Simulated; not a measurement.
# Cs2Y2Cd2Se6, a composed functional: a self-consistent calculation at fixed positions

Program: an electronic-structure code (development build), plane waves with its own PAW datasets. The cell is a slab in vacuum. It was generated, and needn't be a real material.

## Input

Lengths are in Å, energies in eV and positions fractional. Keys for the starting density, mixing and convergence are left out.

```yaml
crystal:
  lattice:
    - [4.218366, 0.0, 0.0]
    - [-0.022226, -10.741795, 0.0]
    - [0.0, 0.0, 17.830873]
  atoms:
    - { symbol: Cs, position: [0.201492, 0.748138, 0.383128] }
    - { symbol: Cs, position: [0.691364, 0.257537, 0.366606] }
    - { symbol: "Y", position: [0.187501, 0.007949, 0.16396] }
    - { symbol: "Y", position: [0.186424, 0.491057, 0.15678] }
    - { symbol: Cd, position: [0.67317, 0.74886, 0.191603] }
    - { symbol: Cd, position: [0.656924, 0.245875, 0.122451] }
    - { symbol: Se, position: [0.696463, 0.963589, 0.261472] }
    - { symbol: Se, position: [0.687357, 0.456708, 0.055818] }
    - { symbol: Se, position: [0.676851, 0.045165, 0.051478] }
    - { symbol: Se, position: [0.685255, 0.549974, 0.257587] }
    - { symbol: Se, position: [0.165451, 0.753747, 0.106501] }
    - { symbol: Se, position: [0.189625, 0.255578, 0.213816] }
kpoints:
  mp_grid: { grid: [4, 2, 1], shift: [0.5, 0.5, 0.0] }
magnetization:
  spin_polarized: false
scf:
  occupations: { method: fermi_dirac, width: 0.0338 }
  lower_state_search: "off"
hamiltonian:
  pseudopotentials: { kind: paw }
  xc: { exchange: { b88: 0.15, pbe: 0.85 }, correlation: pbe }
basis:
  ecutwfc: 420
```

## Result

- Free energy: -68402.5791 eV per cell, -5700.2149 eV per atom (its zero depends on the PAW datasets)
- Energy extrapolated to zero smearing: -68402.5791 eV per cell
- Valence electrons: 176
- k-points at the start of the run: 4
- Spin: not polarised

Electrons near each atom are the smooth valence density's integral over a sphere (radii in Å: Cs 1.40, Y 1.40, Cd 1.40, Se 1.40). The spheres may overlap, only waves up to 11 Å⁻¹ are summed, and the values aren't ionic charges.

| Atom | Electrons |
|---|---|
| Cs 1 | 6.68 |
| Cs 2 | 6.68 |
| Y 3 | 8.85 |
| Y 4 | 8.89 |
| Cd 5 | 18.96 |
| Cd 6 | 18.92 |
| Se 7 | 15.15 |
| Se 8 | 15.08 |
| Se 9 | 15.02 |
| Se 10 | 15.19 |
| Se 11 | 15.07 |
| Se 12 | 15.22 |

Long-wave Fourier components of the smooth valence density, as its integral over the cell times exp(-iG·r), in electrons:

| h k l | d, Å | Re | Im |
|---|---|---|---|
| 0 0 1 | 17.831 | 64.9 | -130 |
| 0 1 0 | 10.742 | 0.03 | -1.25 |
| 0 1 1 | 9.201 | 3.24 | -7.59 |
| 0 1 -1 | 9.201 | -3.01 | -8.09 |
| 0 0 2 | 8.915 | -38.9 | -70.8 |
| 0 1 2 | 6.860 | -4.84 | -9.05 |
| 0 1 -2 | 6.860 | 5.17 | -10.7 |
| 0 0 3 | 5.944 | -30.1 | -13.8 |
| 0 2 0 | 5.371 | -10.2 | -1.32 |
| 0 1 3 | 5.201 | -8.10 | -3.11 |
| 0 1 -3 | 5.201 | 11.1 | -5.07 |
| 0 2 1 | 5.143 | 4.20 | 12.5 |
| 0 2 -1 | 5.143 | 6.31 | -13.6 |
| 0 2 2 | 4.601 | 9.04 | 11.8 |

This state isn't known to be the ground state.
